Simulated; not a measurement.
# Cr4Be2, a composed functional: a self-consistent calculation at fixed positions

Program: an electronic-structure code (development build), plane waves with its own PAW datasets. The cell is a known structure type with other elements put in, at an estimated volume. It was generated, and needn't be a real material.

## Input

Lengths are in Å, energies in eV and positions fractional. Keys for the starting density, mixing and convergence are left out.

```yaml
crystal:
  lattice:
    - [0.0, 4.25772065, 0.0]
    - [4.25772065, 0.0, 0.0]
    - [2.12886033, 2.12886033, -4.07393948]
  atoms:
    - { symbol: Cr, position: [0.375, 0.375, 0.75], spin: 3.0 }
    - { symbol: Cr, position: [0.625, 0.125, 0.25], spin: 3.0 }
    - { symbol: Cr, position: [0.875, 0.875, 0.75], spin: 3.0 }
    - { symbol: Cr, position: [0.125, 0.625, 0.25], spin: 3.0 }
    - { symbol: Be, position: [0.0, 0.0, 0.0] }
    - { symbol: Be, position: [0.75, 0.25, 0.5] }
kpoints:
  mp_grid: { grid: [5, 5, 5], shift: [0, 0, 0] }
magnetization:
  spin_polarized: true
scf:
  occupations: { method: fermi_dirac }
hamiltonian:
  pseudopotentials: { kind: paw }
  xc:
    exchange: pbe
    correlation: pbe
    exx: { coeff: 0.334, omega: 0.105 }
basis:
  ecutwfc: 420
```

## Result

- Free energy: -13678.5161 eV per cell, -2279.7527 eV per atom (its zero depends on the PAW datasets)
- Energy extrapolated to zero smearing: -13678.5017 eV per cell
- Valence electrons: 60
- k-points at the start of the run: 18
- Spin: collinear
- Total spin moment of the cell: about 0.0 μB

Electrons near each atom are the smooth valence density's integral over a sphere (radii in Å: Cr 1.40, Be 1.31). The spheres may overlap, only waves up to 11 Å⁻¹ are summed, and the values aren't ionic charges. The spin moments are the program's own, from other spheres that don't overlap.

| Atom | Electrons | Spin moment, μB |
|---|---|---|
| Cr 1 | 13.62 | 2.79 |
| Cr 2 | 13.62 | 2.79 |
| Cr 3 | 13.62 | -2.79 |
| Cr 4 | 13.62 | -2.79 |
| Be 5 | 4.53 | 0.00 |
| Be 6 | 4.53 | 0.00 |

Long-wave Fourier components of the smooth valence density, as its integral over the cell times exp(-iG·r), in electrons:

| h k l | d, Å | Re | Im |
|---|---|---|---|
| 0 1 0 | 3.774 | 1.10 | -1.05 |
| 1 0 0 | 3.774 | 1.05 | 1.10 |
| 0 1 1 | 3.774 | 1.10 | 1.05 |
| 1 0 1 | 3.774 | 1.05 | -1.10 |
| 1 1 0 | 2.421 | 0.61 | 31.9 |
| 1 -1 1 | 2.421 | 0.64 | 31.9 |
| 1 -1 -1 | 2.421 | 0.64 | -31.9 |
| 1 1 2 | 2.421 | 0.61 | -31.9 |
| 0 1 2 | 2.290 | 0.20 | -0.21 |
| 0 1 -1 | 2.290 | 0.20 | 0.21 |
| 1 0 2 | 2.290 | 0.21 | 0.20 |
| 1 0 -1 | 2.290 | 0.21 | -0.20 |
| 0 2 1 | 2.129 | -28.1 | 0.00 |
| 2 0 1 | 2.129 | -28.1 | 0.00 |

This state isn't known to be the ground state.
